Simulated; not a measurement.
# HGeSrGa, a composed functional with spin-orbit coupling: a self-consistent calculation at fixed positions

Program: an electronic-structure code (development build), plane waves with its own PAW datasets. The cell is strained, with displaced atoms. It was generated, and needn't be a real material.

## Input

Lengths are in Å, energies in eV and positions fractional. Keys for the starting density, mixing and convergence are left out.

```yaml
crystal:
  lattice:
    - [2.115411, 3.726059, 0.02228]
    - [-2.242142, 3.799227, 0.007536]
    - [0.017418, 0.020335, 5.093121]
  atoms:
    - { symbol: H, position: [0.681403, 0.640648, 0.90325] }
    - { symbol: Ge, position: [0.309147, 0.346124, 0.449427] }
    - { symbol: Sr, position: [0.022591, 0.012451, 0.013002] }
    - { symbol: Ga, position: [0.650231, 0.687618, 0.566575] }
kpoints:
  mp_grid: { grid: [3, 3, 2], shift: [0, 0, 0] }
magnetization:
  noncollinear: true
  spin_orbit: true
scf:
  occupations: { method: fermi_dirac }
hamiltonian:
  pseudopotentials: { kind: paw_fr }
  xc:
    exchange: hjs_pbesol
    correlation: pbesol
    exx: { coeff: 0.213, omega: 0.244 }
basis:
  ecutwfc: 420
```

## Result

The hybrid ran on the mesh above. Its free energy and density were then corrected to a 5×5×4 mesh, by adding the change that a PBEsol run showed between the two meshes.

- Free energy: -11540.2089 eV per cell, -2885.0522 eV per atom (its zero depends on the PAW datasets)
- Valence electrons: 38
- k-points at the start of the run: 10
- Spin: spinor wavefunctions, with every site's spin moment under 0.01 μB

Electrons near each atom are the smooth valence density's integral over a sphere (radii in Å: H 0.66, Ge 1.40, Sr 1.40, Ga 1.40). The spheres may overlap, only waves up to 11 Å⁻¹ are summed, and the values aren't ionic charges.

| Atom | Electrons |
|---|---|
| H 1 | 0.67 |
| Ge 2 | 12.95 |
| Sr 3 | 8.01 |
| Ga 4 | 12.10 |

Long-wave Fourier components of the smooth valence density, as its integral over the cell times exp(-iG·r), in electrons:

| h k l | d, Å | Re | Im |
|---|---|---|---|
| 0 0 1 | 5.093 | -13.8 | 0.67 |
| 0 1 0 | 3.825 | -4.88 | 0.49 |
| 1 1 0 | 3.761 | -6.17 | -1.56 |
| 1 0 0 | 3.715 | -4.58 | -2.08 |
| 0 1 -1 | 3.062 | 19.1 | 0.32 |
| 0 1 1 | 3.056 | 6.40 | -0.31 |
| 1 1 1 | 3.037 | 19.8 | -2.87 |
| 1 0 1 | 3.016 | 6.25 | 0.14 |
| 1 1 -1 | 3.014 | 7.77 | -1.33 |
| 1 0 -1 | 2.987 | 18.7 | 3.32 |
| 0 0 2 | 2.546 | 16.3 | -0.99 |
| 1 2 0 | 2.205 | 18.5 | -1.97 |
| 1 -1 0 | 2.178 | 18.0 | 3.19 |
| 2 1 0 | 2.142 | 17.8 | 1.28 |

This state isn't known to be the ground state.
